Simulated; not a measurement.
# Sc, a composed functional: a self-consistent calculation at fixed positions

Program: an electronic-structure code (development build), plane waves with its own PAW datasets. The system is an isolated atom, molecule or cluster in a periodic box.

## Input

Lengths are in Å, energies in eV and positions fractional. Keys for the starting density, mixing and convergence are left out.

```yaml
crystal:
  lattice:
    - [8.863582, 0.0, 0.0]
    - [0.0, 9.45092, 0.0]
    - [0.0, 0.0, 9.492216]
  atoms:
    - { symbol: Sc, position: [0.5, 0.5, 0.5], spin: 1.0 }
kpoints:
  mp_grid: { grid: [1, 1, 1], shift: [0.0, 0.0, 0.0] }
magnetization:
  spin_polarized: true
scf:
  occupations: { method: fermi_dirac }
hamiltonian:
  pseudopotentials: { kind: paw }
  xc: { exchange: r2scan, correlation: pbe }
basis:
  ecutwfc: 500
```

## Result

- Free energy: -2136.2851 eV per cell, -2136.2851 eV per atom (its zero depends on the PAW datasets)
- Energy extrapolated to zero smearing: -2136.2843 eV per cell
- Valence electrons: 11
- k-points at the start of the run: 1
- Spin: collinear
- Total spin moment of the cell: about 1.0 μB

Electrons near each atom are the smooth valence density's integral over a sphere (radii in Å: Sc 1.40). The spheres may overlap, only waves up to 11 Å⁻¹ are summed, and the values aren't ionic charges. The spin moments are the program's own, from other spheres that don't overlap.

| Atom | Electrons | Spin moment, μB |
|---|---|---|
| Sc 1 | 9.25 | 1.00 |

Long-wave Fourier components of the smooth valence density, as its integral over the cell times exp(-iG·r), in electrons:

| h k l | d, Å | Re | Im |
|---|---|---|---|
| 0 0 1 | 9.492 | -10.1 | 0.00 |
| 0 1 0 | 9.451 | -10.1 | 0.00 |
| 1 0 0 | 8.864 | -9.99 | 0.00 |
| 0 1 1 | 6.697 | 9.38 | 0.00 |
| 0 1 -1 | 6.697 | 9.38 | 0.00 |
| 1 0 1 | 6.478 | 9.29 | 0.00 |
| 1 0 -1 | 6.478 | 9.29 | 0.00 |
| 1 1 0 | 6.465 | 9.27 | 0.00 |
| 1 -1 0 | 6.465 | 9.27 | 0.00 |
| 1 1 1 | 5.343 | -8.70 | 0.00 |
| 1 1 -1 | 5.343 | -8.70 | 0.00 |
| 1 -1 1 | 5.343 | -8.70 | 0.00 |
| 1 -1 -1 | 5.343 | -8.70 | 0.00 |
| 0 0 2 | 4.746 | 8.36 | 0.00 |

A later search on this cell and these settings reached a state 2.5 meV per atom lower, so the state above isn't the ground state.
